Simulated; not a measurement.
# Co6S4Sn4, a composed functional: a self-consistent calculation at fixed positions

Program: an electronic-structure code (development build), plane waves with its own PAW datasets. The cell is strained, with displaced atoms. It was generated, and needn't be a real material.

## Input

Lengths are in Å, energies in eV and positions fractional. Keys for the starting density, mixing and convergence are left out.

```yaml
crystal:
  lattice:
    - [8.230085, 4.735528, 0.032941]
    - [-2.69815, 4.657218, -0.000518]
    - [-0.008942, -3.11046, 4.51446]
  atoms:
    - { symbol: Co, position: [0.007402, 0.995848, 0.504012], spin: 3.0 }
    - { symbol: Co, position: [0.501627, 0.508346, 0.496562], spin: 3.0 }
    - { symbol: Co, position: [0.244334, 0.242668, 0.491199], spin: -3.0 }
    - { symbol: Co, position: [0.749562, 0.740674, 0.497424], spin: -3.0 }
    - { symbol: Co, position: [0.001398, 0.514645, 0.513749], spin: -3.0 }
    - { symbol: Co, position: [0.497951, 0.993372, 0.496657], spin: -3.0 }
    - { symbol: S, position: [0.137418, 0.412168, 0.841946] }
    - { symbol: S, position: [0.643127, 0.937635, 0.853348] }
    - { symbol: S, position: [0.359437, 0.071548, 0.157237] }
    - { symbol: S, position: [0.860156, 0.569003, 0.139516] }
    - { symbol: Sn, position: [0.255549, 0.757974, 0.510359] }
    - { symbol: Sn, position: [0.750718, 0.249916, 0.495991] }
    - { symbol: Sn, position: [0.004165, 0.005629, 0.01774] }
    - { symbol: Sn, position: [0.494678, 0.485878, 0.996304] }
kpoints:
  mp_grid: { grid: [2, 4, 4], shift: [0.5, 0.5, 0.0] }
magnetization:
  spin_polarized: true
scf:
  occupations: { method: fermi_dirac }
hamiltonian:
  pseudopotentials: { kind: paw }
  xc: { exchange: { pbe: 0.21, b88: 0.79 }, correlation: vwn5 }
basis:
  ecutwfc: 420
```

## Result

- Free energy: -59049.0567 eV per cell, -4217.7898 eV per atom (its zero depends on the PAW datasets)
- Energy extrapolated to zero smearing: -59048.9074 eV per cell
- Valence electrons: 182
- k-points at the start of the run: 16
- Spin: collinear
- Total spin moment of the cell: about -1.5 μB

Electrons near each atom are the smooth valence density's integral over a sphere (radii in Å: Co 1.39, S 1.32, Sn 1.40). The spheres may overlap, only waves up to 11 Å⁻¹ are summed, and the values aren't ionic charges. The spin moments are the program's own, from other spheres that don't overlap.

| Atom | Electrons | Spin moment, μB |
|---|---|---|
| Co 1 | 17.07 | -0.22 |
| Co 2 | 16.98 | -0.28 |
| Co 3 | 17.04 | -0.28 |
| Co 4 | 16.93 | -0.32 |
| Co 5 | 16.99 | -0.26 |
| Co 6 | 17.07 | -0.26 |
| S 7 | 5.59 | 0.00 |
| S 8 | 5.53 | -0.01 |
| S 9 | 5.56 | -0.01 |
| S 10 | 5.48 | 0.00 |
| Sn 11 | 12.31 | 0.01 |
| Sn 12 | 12.27 | 0.01 |
| Sn 13 | 12.23 | 0.00 |
| Sn 14 | 12.21 | 0.00 |

Long-wave Fourier components of the smooth valence density, as its integral over the cell times exp(-iG·r), in electrons:

| h k l | d, Å | Re | Im |
|---|---|---|---|
| 1 0 0 | 8.981 | 0.30 | -1.59 |
| 1 0 -1 | 4.696 | -0.21 | -0.47 |
| 0 1 -1 | 4.625 | 0.81 | -2.10 |
| 0 1 0 | 4.624 | 0.73 | 1.15 |
| 0 0 1 | 4.520 | -78.9 | -0.43 |
| 2 0 0 | 4.490 | 26.3 | -1.70 |
| 1 -1 0 | 4.426 | 25.5 | -2.78 |
| 1 1 -1 | 4.416 | 26.0 | 4.57 |
| 2 0 -1 | 3.876 | -2.22 | 1.38 |
| 1 -1 1 | 3.862 | -2.46 | -1.32 |
| 1 1 0 | 3.855 | -2.30 | -3.05 |
| 1 0 1 | 3.596 | 0.14 | 1.77 |
| 2 -1 0 | 3.533 | 1.28 | -3.52 |
| 2 1 -1 | 3.523 | -0.25 | -2.56 |

This state isn't known to be the ground state.
